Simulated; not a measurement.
# P2Ir4, PBE0: a self-consistent calculation at fixed positions

Program: an electronic-structure code (development build), plane waves with its own PAW datasets. The cell is strained, with displaced atoms. It was generated, and needn't be a real material.

## Input

Lengths are in Å, energies in eV and positions fractional. Keys for the starting density, mixing and convergence are left out.

```yaml
crystal:
  lattice:
    - [-2.810804, -0.040279, 2.665938]
    - [2.802238, 0.065278, 2.657372]
    - [0.105557, 5.586071, 0.024999]
  atoms:
    - { symbol: P, position: [0.020709, 0.006406, 0.994546] }
    - { symbol: P, position: [0.516786, 0.505399, 0.49967] }
    - { symbol: Ir, position: [0.99565, 0.484262, 0.235695] }
    - { symbol: Ir, position: [0.518784, 0.016235, 0.742043] }
    - { symbol: Ir, position: [0.985665, 0.511297, 0.758293] }
    - { symbol: Ir, position: [0.503532, 0.995668, 0.241149] }
kpoints:
  mp_grid: { grid: [3, 3, 2], shift: [0, 0, 0] }
magnetization:
  spin_polarized: false
scf:
  occupations: { method: fermi_dirac }
hamiltonian:
  pseudopotentials: { kind: paw }
  xc: pbe0
basis:
  ecutwfc: 420
```

## Result

The hybrid ran on the mesh above. Its free energy and density were then corrected to a 5×5×3 mesh, by adding the change that a PBE run showed between the two meshes.

- Free energy: -49252.4018 eV per cell, -8208.7336 eV per atom (its zero depends on the PAW datasets)
- Valence electrons: 78
- k-points at the start of the run: 10
- Spin: not polarised

Electrons near each atom are the smooth valence density's integral over a sphere (radii in Å: P 1.39, Ir 1.40). The spheres may overlap, only waves up to 11 Å⁻¹ are summed, and the values aren't ionic charges.

| Atom | Electrons |
|---|---|
| P 1 | 5.99 |
| P 2 | 5.77 |
| Ir 3 | 16.44 |
| Ir 4 | 16.48 |
| Ir 5 | 16.51 |
| Ir 6 | 16.45 |

Long-wave Fourier components of the smooth valence density, as its integral over the cell times exp(-iG·r), in electrons:

| h k l | d, Å | Re | Im |
|---|---|---|---|
| 0 0 1 | 5.583 | 2.13 | 0.15 |
| 1 0 0 | 3.868 | 0.03 | 3.08 |
| 0 1 0 | 3.855 | 0.02 | -1.27 |
| 0 1 1 | 3.222 | 2.06 | -0.16 |
| 1 0 -1 | 3.209 | 7.01 | -0.56 |
| 1 0 1 | 3.151 | 3.50 | -0.29 |
| 0 1 -1 | 3.125 | 2.68 | -0.09 |
| 1 -1 0 | 2.805 | -34.1 | -0.49 |
| 0 0 2 | 2.792 | -33.8 | -2.56 |
| 1 1 0 | 2.662 | -32.1 | 0.15 |
| 1 -1 -1 | 2.545 | -3.44 | -0.09 |
| 1 -1 1 | 2.469 | 0.96 | 0.08 |
| 1 1 1 | 2.411 | -3.70 | -0.08 |
| 1 1 -1 | 2.394 | 1.39 | -0.34 |

This state isn't known to be the ground state.
